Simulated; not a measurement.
# Li4Co2Sn2S8, PBE: a self-consistent calculation at fixed positions

Program: an electronic-structure code (development build), plane waves with its own PAW datasets. The cell is strained, with displaced atoms. It was generated, and needn't be a real material.

## Input

Lengths are in Å, energies in eV and positions fractional. Keys for the starting density, mixing and convergence are left out.

```yaml
crystal:
  lattice:
    - [6.41831, -0.038446, -0.037046]
    - [-0.040721, 6.693786, -0.183359]
    - [-0.044695, -0.21672, 7.937259]
  atoms:
    - { symbol: Li, position: [0.303275, 0.163598, 0.437369] }
    - { symbol: Li, position: [0.766085, 0.858676, 0.961148] }
    - { symbol: Li, position: [0.314363, 0.664236, 0.190681] }
    - { symbol: Li, position: [0.800403, 0.342135, 0.710407] }
    - { symbol: Co, position: [0.807087, 0.31344, 0.199914] }
    - { symbol: Co, position: [0.29518, 0.6685, 0.683359] }
    - { symbol: Sn, position: [0.312336, 0.169058, 0.966146] }
    - { symbol: Sn, position: [0.800286, 0.822346, 0.445671] }
    - { symbol: S, position: [0.401436, 0.326654, 0.193215] }
    - { symbol: S, position: [0.939665, 0.692366, 0.715505] }
    - { symbol: S, position: [0.93069, 0.177106, 0.981152] }
    - { symbol: S, position: [0.429887, 0.817797, 0.458586] }
    - { symbol: S, position: [0.418607, 0.836784, 0.930524] }
    - { symbol: S, position: [0.881975, 0.152348, 0.460043] }
    - { symbol: S, position: [0.401155, 0.329526, 0.71841] }
    - { symbol: S, position: [0.942259, 0.67543, 0.199323] }
kpoints:
  mp_grid: { grid: [3, 3, 3], shift: [0.5, 0.0, 0.0] }
magnetization:
  spin_polarized: false
scf:
  occupations: { method: fermi_dirac }
  lower_state_search: "off"
hamiltonian:
  pseudopotentials: { kind: paw }
  xc: pbe
basis:
  ecutwfc: 420
```

## Result

- Free energy: -30343.3967 eV per cell, -1896.4623 eV per atom (its zero depends on the PAW datasets)
- Energy extrapolated to zero smearing: -30343.0431 eV per cell
- Valence electrons: 122
- k-points at the start of the run: 14
- Spin: not polarised

Electrons near each atom are the smooth valence density's integral over a sphere (radii in Å: Li 1.40, Co 1.39, Sn 1.40, S 1.32). The spheres may overlap, only waves up to 11 Å⁻¹ are summed, and the values aren't ionic charges.

| Atom | Electrons |
|---|---|
| Li 1 | 2.72 |
| Li 2 | 2.97 |
| Li 3 | 2.91 |
| Li 4 | 2.72 |
| Co 5 | 16.45 |
| Co 6 | 16.51 |
| Sn 7 | 12.71 |
| Sn 8 | 12.50 |
| S 9 | 5.60 |
| S 10 | 5.31 |
| S 11 | 5.50 |
| S 12 | 5.42 |
| S 13 | 5.43 |
| S 14 | 5.44 |
| S 15 | 5.37 |
| S 16 | 5.34 |

Long-wave Fourier components of the smooth valence density, as its integral over the cell times exp(-iG·r), in electrons:

| h k l | d, Å | Re | Im |
|---|---|---|---|
| 0 0 1 | 7.928 | 0.48 | -1.85 |
| 0 1 0 | 6.686 | -1.34 | -0.05 |
| 1 0 0 | 6.418 | 0.04 | -1.15 |
| 0 1 -1 | 5.255 | 19.7 | -23.5 |
| 1 0 -1 | 5.017 | -30.0 | 1.91 |
| 0 1 1 | 4.978 | -17.1 | -26.1 |
| 1 0 1 | 4.959 | 25.0 | -18.0 |
| 1 -1 0 | 4.659 | -8.13 | 4.94 |
| 1 1 0 | 4.601 | 6.91 | 1.48 |
| 1 -1 1 | 4.070 | -8.15 | -9.44 |
| 1 1 -1 | 4.062 | 2.34 | -12.6 |
| 1 -1 -1 | 3.966 | 3.68 | -12.5 |
| 0 0 2 | 3.964 | -4.48 | -8.82 |
| 1 1 1 | 3.902 | -13.5 | -7.59 |

This state isn't known to be the ground state.
